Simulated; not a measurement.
# Ni4Sc4In4, PBE: a self-consistent calculation at fixed positions

Program: an electronic-structure code (development build), plane waves with its own PAW datasets. The cell is a known structure type with other elements put in, then strained and with its atoms displaced. It was generated, and needn't be a real material.

## Input

Lengths are in Å, energies in eV and positions fractional. Keys for the starting density, mixing and convergence are left out.

```yaml
crystal:
  lattice:
    - [6.7316, -0.079536, 0.048852]
    - [-0.049731, 4.319634, 0.016921]
    - [0.054486, 0.030182, 7.658366]
  atoms:
    - { symbol: Ni, position: [0.299447, 0.318713, 0.389413] }
    - { symbol: Ni, position: [0.222276, 0.815631, 0.864336] }
    - { symbol: Ni, position: [0.799933, 0.229677, 0.12868] }
    - { symbol: Ni, position: [0.731987, 0.75905, 0.572633] }
    - { symbol: Sc, position: [0.019058, 0.226754, 0.695577] }
    - { symbol: Sc, position: [0.45418, 0.78876, 0.168082] }
    - { symbol: Sc, position: [0.51442, 0.236283, 0.838795] }
    - { symbol: Sc, position: [0.958988, 0.694574, 0.330253] }
    - { symbol: In, position: [0.144511, 0.244436, 0.097163] }
    - { symbol: In, position: [0.311835, 0.714843, 0.589573] }
    - { symbol: In, position: [0.632243, 0.315223, 0.454093] }
    - { symbol: In, position: [0.837897, 0.729727, 0.961606] }
kpoints:
  mp_grid: { grid: [3, 4, 3], shift: [0.5, 0.5, 0.5] }
magnetization:
  spin_polarized: false
scf:
  occupations: { method: cold, width: 0.1414 }
  lower_state_search: "off"
hamiltonian:
  pseudopotentials: { kind: paw }
  xc: pbe
basis:
  ecutwfc: 420
```

## Result

- Free energy: -54295.2867 eV per cell, -4524.6072 eV per atom (its zero depends on the PAW datasets)
- Energy extrapolated to zero smearing: -54295.2819 eV per cell
- Valence electrons: 168
- k-points at the start of the run: 18
- Spin: not polarised

Electrons near each atom are the smooth valence density's integral over a sphere (radii in Å: Ni 1.38, Sc 1.40, In 1.40). The spheres may overlap, only waves up to 11 Å⁻¹ are summed, and the values aren't ionic charges.

| Atom | Electrons |
|---|---|
| Ni 1 | 17.91 |
| Ni 2 | 17.86 |
| Ni 3 | 17.81 |
| Ni 4 | 17.78 |
| Sc 5 | 9.46 |
| Sc 6 | 9.43 |
| Sc 7 | 9.43 |
| Sc 8 | 9.60 |
| In 9 | 11.82 |
| In 10 | 11.87 |
| In 11 | 11.93 |
| In 12 | 11.71 |

Long-wave Fourier components of the smooth valence density, as its integral over the cell times exp(-iG·r), in electrons:

| h k l | d, Å | Re | Im |
|---|---|---|---|
| 0 0 1 | 7.658 | -3.61 | -3.51 |
| 1 0 0 | 6.730 | 2.13 | -1.84 |
| 1 0 1 | 5.092 | 22.7 | -2.27 |
| 1 0 -1 | 5.019 | 8.92 | -0.39 |
| 0 1 0 | 4.319 | -3.26 | 0.13 |
| 0 0 2 | 3.829 | 14.9 | -2.83 |
| 0 1 1 | 3.775 | -9.32 | 5.64 |
| 0 1 -1 | 3.749 | 40.8 | -13.1 |
| 1 -1 0 | 3.674 | 3.00 | -2.12 |
| 1 1 0 | 3.596 | 1.77 | 1.02 |
| 2 0 0 | 3.365 | -38.2 | 9.98 |
| 1 0 2 | 3.349 | 23.2 | 6.66 |
| 1 -1 1 | 3.314 | -13.8 | -5.11 |
| 1 -1 -1 | 3.311 | -30.8 | 1.34 |

This state isn't known to be the ground state.
